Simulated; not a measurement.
# RbF3V, r2SCAN: a self-consistent calculation at fixed positions

Program: an electronic-structure code (development build), plane waves with its own PAW datasets. The cell is a slab in vacuum. It was generated, and needn't be a real material.

## Input

Lengths are in Å, energies in eV and positions fractional. Keys for the starting density, mixing and convergence are left out.

```yaml
crystal:
  lattice:
    - [4.23417, 0.0, 0.0]
    - [-0.002974, -5.845322, 0.0]
    - [0.0, 0.0, 18.65615827]
  atoms:
    - { symbol: Rb, position: [0.983324, 0.387615, 0.54064682] }
    - { symbol: F, position: [0.999926, 0.853263, 0.53614603] }
    - { symbol: F, position: [0.549274, 0.137224, 0.46353918] }
    - { symbol: F, position: [0.491396, 0.648084, 0.45561363] }
    - { symbol: V, position: [0.500346, 0.871863, 0.54438637] }
kpoints:
  mp_grid: { grid: [4, 3, 1], shift: [0.5, 0.0, 0.0] }
magnetization:
  spin_polarized: true
scf:
  occupations: { method: fermi_dirac }
hamiltonian:
  pseudopotentials: { kind: paw }
  xc: r2scan
efield:
  axis: 3
  dipole_correction: true
basis:
  ecutwfc: 500
```

## Result

- Free energy: -8625.9632 eV per cell, -1725.1926 eV per atom (its zero depends on the PAW datasets)
- Energy extrapolated to zero smearing: -8625.9463 eV per cell
- Valence electrons: 43
- k-points at the start of the run: 6
- Spin: collinear
- Total spin moment of the cell: about 3.0 μB

Electrons near each atom are the smooth valence density's integral over a sphere (radii in Å: Rb 1.40, F 0.96, V 1.40). The spheres may overlap, only waves up to 11 Å⁻¹ are summed, and the values aren't ionic charges. The spin moments are the program's own, from other spheres that don't overlap.

| Atom | Electrons | Spin moment, μB |
|---|---|---|
| Rb 1 | 7.45 | 0.01 |
| F 2 | 6.72 | 0.03 |
| F 3 | 6.63 | -0.03 |
| F 4 | 6.62 | -0.04 |
| V 5 | 11.77 | 2.13 |

Long-wave Fourier components of the smooth valence density, as its integral over the cell times exp(-iG·r), in electrons:

| h k l | d, Å | Re | Im |
|---|---|---|---|
| 0 0 1 | 18.656 | -41.1 | 3.54 |
| 0 0 2 | 9.328 | 35.6 | -6.37 |
| 0 0 3 | 6.219 | -27.7 | 8.10 |
| 0 1 0 | 5.845 | 6.85 | 9.20 |
| 0 1 1 | 5.578 | -8.62 | -6.92 |
| 0 1 -1 | 5.578 | -4.63 | -10.6 |
| 0 1 2 | 4.953 | 9.74 | 4.04 |
| 0 1 -2 | 4.953 | 2.21 | 10.9 |
| 0 0 4 | 4.664 | 18.5 | -8.70 |
| 0 1 3 | 4.259 | -10.2 | -0.95 |
| 0 1 -3 | 4.259 | 0.19 | -10.2 |
| 1 0 0 | 4.234 | -10.1 | 2.27 |
| 1 0 1 | 4.129 | 9.82 | 1.10 |
| 1 0 -1 | 4.129 | 9.51 | -5.46 |

This state isn't known to be the ground state.
